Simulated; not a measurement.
# Co3Sn4Mn4, r2SCAN: a self-consistent calculation at fixed positions

Program: an electronic-structure code (development build), plane waves with its own PAW datasets. The cell is a crystal's, with a point defect. It was generated, and needn't be a real material.

## Input

Lengths are in Å, energies in eV and positions fractional. Keys for the starting density, mixing and convergence are left out.

```yaml
crystal:
  lattice:
    - [6.245348, -0.047912, -0.140523]
    - [-0.030437, 4.047979, -0.003087]
    - [-0.146768, -0.005076, 6.903096]
  atoms:
    - { symbol: Co, position: [0.15699, 0.211274, 0.550632] }
    - { symbol: Co, position: [0.339201, 0.758531, 0.078156] }
    - { symbol: Co, position: [0.682198, 0.216121, 0.950788] }
    - { symbol: Sn, position: [0.823019, 0.300475, 0.560778] }
    - { symbol: Sn, position: [0.672932, 0.72607, 0.077443] }
    - { symbol: Sn, position: [0.34933, 0.231751, 0.929033] }
    - { symbol: Sn, position: [0.191875, 0.718274, 0.418006] }
    - { symbol: Mn, position: [0.024165, 0.255077, 0.220159] }
    - { symbol: Mn, position: [0.458967, 0.694419, 0.694308] }
    - { symbol: Mn, position: [0.493507, 0.167568, 0.290171] }
    - { symbol: Mn, position: [0.00197, 0.754806, 0.796557] }
kpoints:
  mp_grid: { grid: [3, 5, 3], shift: [0.5, 0.0, 0.0] }
magnetization:
  spin_polarized: false
scf:
  occupations: { method: fermi_dirac }
  lower_state_search: "off"
hamiltonian:
  pseudopotentials: { kind: paw }
  xc: r2scan
basis:
  ecutwfc: 500
```

## Result

- Free energy: -55148.8098 eV per cell, -5013.5282 eV per atom (its zero depends on the PAW datasets)
- Energy extrapolated to zero smearing: -55148.4491 eV per cell
- Valence electrons: 167
- k-points at the start of the run: 23
- Spin: not polarised

Electrons near each atom are the smooth valence density's integral over a sphere (radii in Å: Co 1.39, Sn 1.40, Mn 1.40). The spheres may overlap, only waves up to 11 Å⁻¹ are summed, and the values aren't ionic charges.

| Atom | Electrons |
|---|---|
| Co 1 | 17.61 |
| Co 2 | 17.68 |
| Co 3 | 17.62 |
| Sn 4 | 12.60 |
| Sn 5 | 13.10 |
| Sn 6 | 13.14 |
| Sn 7 | 12.91 |
| Mn 8 | 14.41 |
| Mn 9 | 14.37 |
| Mn 10 | 14.50 |
| Mn 11 | 14.18 |

Long-wave Fourier components of the smooth valence density, as its integral over the cell times exp(-iG·r), in electrons:

| h k l | d, Å | Re | Im |
|---|---|---|---|
| 0 0 1 | 6.898 | 12.4 | -0.36 |
| 1 0 0 | 6.240 | -8.94 | -18.0 |
| 1 0 -1 | 4.732 | -19.8 | 10.3 |
| 1 0 1 | 4.530 | -30.8 | 19.2 |
| 0 1 0 | 4.048 | 3.59 | -12.5 |
| 0 1 -1 | 3.494 | 15.3 | 17.8 |
| 0 1 1 | 3.488 | -6.84 | 5.92 |
| 0 0 2 | 3.449 | 13.3 | -10.1 |
| 1 -1 0 | 3.420 | -17.6 | 6.02 |
| 1 1 0 | 3.373 | 10.5 | -11.5 |
| 2 0 0 | 3.120 | 2.68 | -5.25 |
| 1 -1 -1 | 3.091 | -11.4 | -16.0 |
| 1 0 -2 | 3.076 | -3.96 | -1.09 |
| 1 1 -1 | 3.061 | 8.36 | 4.72 |

This state isn't known to be the ground state.
